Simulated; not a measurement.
# OPbSr3, r2SCAN: a self-consistent calculation at fixed positions

Program: an electronic-structure code (development build), plane waves with its own PAW datasets. The cell is a known structure type with other elements put in, at an estimated volume. It was generated, and needn't be a real material.

## Input

Lengths are in Å, energies in eV and positions fractional. Keys for the starting density, mixing and convergence are left out.

```yaml
crystal:
  lattice:
    - [5.120432, 0.0, 0.0]
    - [0.0, 5.120432, 0.0]
    - [0.0, 0.0, 5.120432]
  atoms:
    - { symbol: O, position: [0.5, 0.5, 0.5] }
    - { symbol: Pb, position: [0.0, 0.0, 0.0] }
    - { symbol: Sr, position: [0.0, 0.5, 0.5] }
    - { symbol: Sr, position: [0.5, 0.0, 0.5] }
    - { symbol: Sr, position: [0.5, 0.5, 0.0] }
kpoints:
  mp_grid: { grid: [4, 4, 4], shift: [0.5, 0.5, 0.5] }
magnetization:
  spin_polarized: false
scf:
  occupations: { method: fermi_dirac }
  lower_state_search: "off"
hamiltonian:
  pseudopotentials: { kind: paw }
  xc: r2scan
basis:
  ecutwfc: 500
```

## Result

- Free energy: -23160.5573 eV per cell, -4632.1115 eV per atom (its zero depends on the PAW datasets)
- Energy extrapolated to zero smearing: -23160.5572 eV per cell
- Valence electrons: 50
- k-points at the start of the run: 4
- Spin: not polarised

Electrons near each atom are the smooth valence density's integral over a sphere (radii in Å: O 0.95, Pb 1.40, Sr 1.40). The spheres may overlap, only waves up to 11 Å⁻¹ are summed, and the values aren't ionic charges.

| Atom | Electrons |
|---|---|
| O 1 | 5.67 |
| Pb 2 | 12.18 |
| Sr 3 | 8.08 |
| Sr 4 | 8.08 |
| Sr 5 | 8.08 |

Long-wave Fourier components of the smooth valence density, as its integral over the cell times exp(-iG·r), in electrons:

| h k l | d, Å | Re | Im |
|---|---|---|---|
| 0 0 1 | 5.120 | -1.53 | 0.00 |
| 0 1 0 | 5.120 | -1.53 | 0.00 |
| 1 0 0 | 5.120 | -1.53 | 0.00 |
| 0 1 1 | 3.621 | 8.49 | 0.00 |
| 0 1 -1 | 3.621 | 8.49 | 0.00 |
| 1 0 1 | 3.621 | 8.49 | 0.00 |
| 1 0 -1 | 3.621 | 8.49 | 0.00 |
| 1 1 0 | 3.621 | 8.49 | 0.00 |
| 1 -1 0 | 3.621 | 8.49 | 0.00 |
| 1 1 1 | 2.956 | 16.4 | 0.00 |
| 1 1 -1 | 2.956 | 16.4 | 0.00 |
| 1 -1 1 | 2.956 | 16.4 | 0.00 |
| 1 -1 -1 | 2.956 | 16.4 | 0.00 |
| 0 0 2 | 2.560 | 21.5 | 0.00 |

This state isn't known to be the ground state.
